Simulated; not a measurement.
# P8Cu2Na4, a composed functional: a self-consistent calculation at fixed positions

Program: an electronic-structure code (development build), plane waves with its own PAW datasets. The cell is a known structure type with other elements put in, at an estimated volume. It was generated, and needn't be a real material.

## Input

Lengths are in Å, energies in eV and positions fractional. Keys for the starting density, mixing and convergence are left out.

```yaml
crystal:
  lattice:
    - [-5.927613, 0.0, 0.0]
    - [0.0, -5.927613, 0.0]
    - [2.963806, 0.0, 6.39214]
  atoms:
    - { symbol: P, position: [0.7676, 0.7676, 0.0] }
    - { symbol: P, position: [0.2324, 0.2324, 0.0] }
    - { symbol: P, position: [0.2676, 0.7324, 0.0] }
    - { symbol: P, position: [0.7324, 0.2676, 0.0] }
    - { symbol: Cu, position: [0.0, 0.0, 0.0] }
    - { symbol: Cu, position: [0.5, 0.5, 0.0] }
    - { symbol: P, position: [0.1523, 0.0, 0.3046] }
    - { symbol: P, position: [0.3477, 0.5, 0.6954] }
    - { symbol: P, position: [0.8477, 0.0, 0.6954] }
    - { symbol: P, position: [0.6523, 0.5, 0.3046] }
    - { symbol: Na, position: [0.3568, 0.0, 0.7136] }
    - { symbol: Na, position: [0.1432, 0.5, 0.2864] }
    - { symbol: Na, position: [0.6432, 0.0, 0.2864] }
    - { symbol: Na, position: [0.8568, 0.5, 0.7136] }
kpoints:
  mp_grid: { grid: [4, 3, 3], shift: [0.0, 0.0, 0.5] }
magnetization:
  spin_polarized: false
scf:
  occupations: { method: fermi_dirac }
  lower_state_search: "off"
hamiltonian:
  pseudopotentials: { kind: paw }
  xc: { exchange: r2scan, correlation: pbesol }
basis:
  ecutwfc: 500
```

## Result

- Free energy: -25313.4552 eV per cell, -1808.1039 eV per atom (its zero depends on the PAW datasets)
- Energy extrapolated to zero smearing: -25313.3946 eV per cell
- Valence electrons: 114
- k-points at the start of the run: 14
- Spin: not polarised

Electrons near each atom are the smooth valence density's integral over a sphere (radii in Å: P 1.39, Cu 1.40, Na 1.40). The spheres may overlap, only waves up to 11 Å⁻¹ are summed, and the values aren't ionic charges.

| Atom | Electrons |
|---|---|
| P 1 | 4.97 |
| P 2 | 4.97 |
| P 3 | 4.97 |
| P 4 | 4.97 |
| Cu 5 | 20.84 |
| Cu 6 | 20.84 |
| P 7 | 4.80 |
| P 8 | 4.80 |
| P 9 | 4.80 |
| P 10 | 4.80 |
| Na 11 | 8.43 |
| Na 12 | 8.43 |
| Na 13 | 8.43 |
| Na 14 | 8.43 |

Long-wave Fourier components of the smooth valence density, as its integral over the cell times exp(-iG·r), in electrons:

| h k l | d, Å | Re | Im |
|---|---|---|---|
| 0 0 1 | 6.392 | 38.4 | 0.00 |
| 1 1 0 | 3.983 | 20.4 | 0.00 |
| 1 1 -1 | 3.983 | 20.4 | 0.00 |
| 1 -1 0 | 3.983 | 20.4 | 0.00 |
| 1 -1 -1 | 3.983 | 20.4 | 0.00 |
| 0 0 2 | 3.196 | 7.33 | 0.00 |
| 1 1 1 | 2.988 | 46.1 | 0.00 |
| 1 1 -2 | 2.988 | 46.1 | 0.00 |
| 1 -1 1 | 2.988 | 46.1 | 0.00 |
| 1 -1 -2 | 2.988 | 46.1 | 0.00 |
| 0 2 0 | 2.964 | 55.6 | 0.00 |
| 2 0 -1 | 2.964 | 55.7 | 0.00 |
| 2 0 0 | 2.689 | 15.0 | 0.00 |
| 0 2 1 | 2.689 | 15.0 | 0.00 |

This state isn't known to be the ground state.
